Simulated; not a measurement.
# Cd4Pt6Sn4, a composed functional: a self-consistent calculation at fixed positions

Program: an electronic-structure code (development build), plane waves with its own PAW datasets. The cell is a known structure type with other elements put in, then strained and with its atoms displaced. It was generated, and needn't be a real material.

## Input

Lengths are in Å, energies in eV and positions fractional. Keys for the starting density, mixing and convergence are left out.

```yaml
crystal:
  lattice:
    - [6.632237, 0.044133, 0.058982]
    - [0.060341, 9.333543, -0.05293]
    - [0.037462, -0.024588, 4.191444]
  atoms:
    - { symbol: Cd, position: [0.442048, 0.172362, 0.990335] }
    - { symbol: Cd, position: [0.623195, 0.83679, 0.000769] }
    - { symbol: Cd, position: [0.91734, 0.353856, 0.992354] }
    - { symbol: Cd, position: [0.09617, 0.670172, 0.977717] }
    - { symbol: Pt, position: [0.19677, 0.426355, 0.406316] }
    - { symbol: Pt, position: [0.798722, 0.578447, 0.497588] }
    - { symbol: Pt, position: [0.676608, 0.084562, 0.507557] }
    - { symbol: Pt, position: [0.301164, 0.897106, 0.543518] }
    - { symbol: Pt, position: [0.007264, 0.003966, 0.014294] }
    - { symbol: Pt, position: [0.477549, 0.502725, 0.034473] }
    - { symbol: Sn, position: [0.059385, 0.171658, 0.521848] }
    - { symbol: Sn, position: [0.913512, 0.850725, 0.46923] }
    - { symbol: Sn, position: [0.578839, 0.333012, 0.486028] }
    - { symbol: Sn, position: [0.403044, 0.63661, 0.478166] }
kpoints:
  mp_grid: { grid: [3, 2, 4], shift: [0.5, 0.5, 0.0] }
magnetization:
  spin_polarized: false
scf:
  occupations: { method: fermi_dirac }
  lower_state_search: "off"
hamiltonian:
  pseudopotentials: { kind: paw }
  xc: { exchange: { slater: 0.84, pbe: 0.16 }, correlation: pbesol }
basis:
  ecutwfc: 420
```

## Result

- Free energy: -129241.2020 eV per cell, -9231.5144 eV per atom (its zero depends on the PAW datasets)
- Energy extrapolated to zero smearing: -129241.1271 eV per cell
- Valence electrons: 244
- k-points at the start of the run: 12
- Spin: not polarised

Electrons near each atom are the smooth valence density's integral over a sphere (radii in Å: Cd 1.40, Pt 1.40, Sn 1.40). The spheres may overlap, only waves up to 11 Å⁻¹ are summed, and the values aren't ionic charges.

| Atom | Electrons |
|---|---|
| Cd 1 | 18.84 |
| Cd 2 | 18.71 |
| Cd 3 | 18.82 |
| Cd 4 | 18.76 |
| Pt 5 | 17.26 |
| Pt 6 | 16.95 |
| Pt 7 | 17.15 |
| Pt 8 | 16.94 |
| Pt 9 | 17.11 |
| Pt 10 | 17.37 |
| Sn 11 | 12.53 |
| Sn 12 | 12.68 |
| Sn 13 | 12.73 |
| Sn 14 | 12.99 |

Long-wave Fourier components of the smooth valence density, as its integral over the cell times exp(-iG·r), in electrons:

| h k l | d, Å | Re | Im |
|---|---|---|---|
| 0 1 0 | 9.332 | -5.02 | 0.58 |
| 1 0 0 | 6.631 | -0.16 | 1.89 |
| 1 1 0 | 5.440 | 7.26 | 12.0 |
| 1 -1 0 | 5.372 | 0.72 | 3.53 |
| 0 2 0 | 4.666 | 9.94 | 2.51 |
| 0 0 1 | 4.191 | -1.75 | -6.67 |
| 1 2 0 | 3.840 | -1.87 | 5.38 |
| 0 1 -1 | 3.840 | 2.08 | -11.2 |
| 0 1 1 | 3.806 | -2.72 | 11.6 |
| 1 -2 0 | 3.792 | 5.30 | -7.25 |
| 1 0 1 | 3.572 | 0.48 | 0.31 |
| 1 0 -1 | 3.514 | 4.23 | -1.36 |
| 1 -1 1 | 3.339 | 7.77 | -10.8 |
| 1 1 1 | 3.333 | -0.23 | 4.26 |

This state isn't known to be the ground state.
